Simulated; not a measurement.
# Pd3LuB, PBEsol: a self-consistent calculation at fixed positions

Program: an electronic-structure code (development build), plane waves with its own PAW datasets. The cell is strained, with displaced atoms. It was generated, and needn't be a real material.

## Input

Lengths are in Å, energies in eV and positions fractional. Keys for the starting density, mixing and convergence are left out.

```yaml
crystal:
  lattice:
    - [4.071018, 0.018922, -0.049202]
    - [0.018922, 4.082456, -0.042569]
    - [-0.049202, -0.042569, 4.108433]
  atoms:
    - { symbol: Pd, position: [0.031388, 0.490056, 0.523079] }
    - { symbol: Pd, position: [0.50928, 0.011011, 0.477514] }
    - { symbol: Pd, position: [0.516068, 0.482207, 0.024448] }
    - { symbol: Lu, position: [0.992839, 0.014912, 0.975593] }
    - { symbol: B, position: [0.486265, 0.496247, 0.464957] }
kpoints:
  mp_grid: { grid: [5, 5, 5], shift: [0.5, 0.0, 0.0] }
magnetization:
  spin_polarized: false
scf:
  occupations: { method: fermi_dirac }
  lower_state_search: "off"
hamiltonian:
  pseudopotentials: { kind: paw }
  xc: pbesol
basis:
  ecutwfc: 420
```

## Result

- Free energy: -35485.9828 eV per cell, -7097.1966 eV per atom (its zero depends on the PAW datasets)
- Energy extrapolated to zero smearing: -35485.9348 eV per cell
- Valence electrons: 82
- k-points at the start of the run: 63
- Spin: not polarised

Electrons near each atom are the smooth valence density's integral over a sphere (radii in Å: Pd 1.40, Lu 1.40, B 1.15). The spheres may overlap, only waves up to 11 Å⁻¹ are summed, and the values aren't ionic charges.

| Atom | Electrons |
|---|---|
| Pd 1 | 17.83 |
| Pd 2 | 17.80 |
| Pd 3 | 17.87 |
| Lu 4 | 23.05 |
| B 5 | 3.93 |

Long-wave Fourier components of the smooth valence density, as its integral over the cell times exp(-iG·r), in electrons:

| h k l | d, Å | Re | Im |
|---|---|---|---|
| 0 0 1 | 4.107 | 3.83 | 0.50 |
| 0 1 0 | 4.082 | 3.91 | -5.36 |
| 1 0 0 | 4.070 | 3.71 | 0.20 |
| 1 0 -1 | 2.926 | 6.50 | -4.30 |
| 0 1 -1 | 2.925 | 6.68 | -2.70 |
| 1 1 0 | 2.895 | 6.94 | 2.44 |
| 1 -1 0 | 2.869 | 6.71 | 2.82 |
| 0 1 1 | 2.866 | 6.68 | 0.07 |
| 1 0 1 | 2.857 | 7.33 | 11.3 |
| 1 1 -1 | 2.402 | 41.2 | -3.72 |
| 1 -1 -1 | 2.355 | 41.0 | -2.84 |
| 1 -1 1 | 2.349 | 39.0 | -1.63 |
| 1 1 1 | 2.332 | 40.3 | -2.53 |
| 0 0 2 | 2.053 | 34.7 | 1.76 |

This state isn't known to be the ground state.
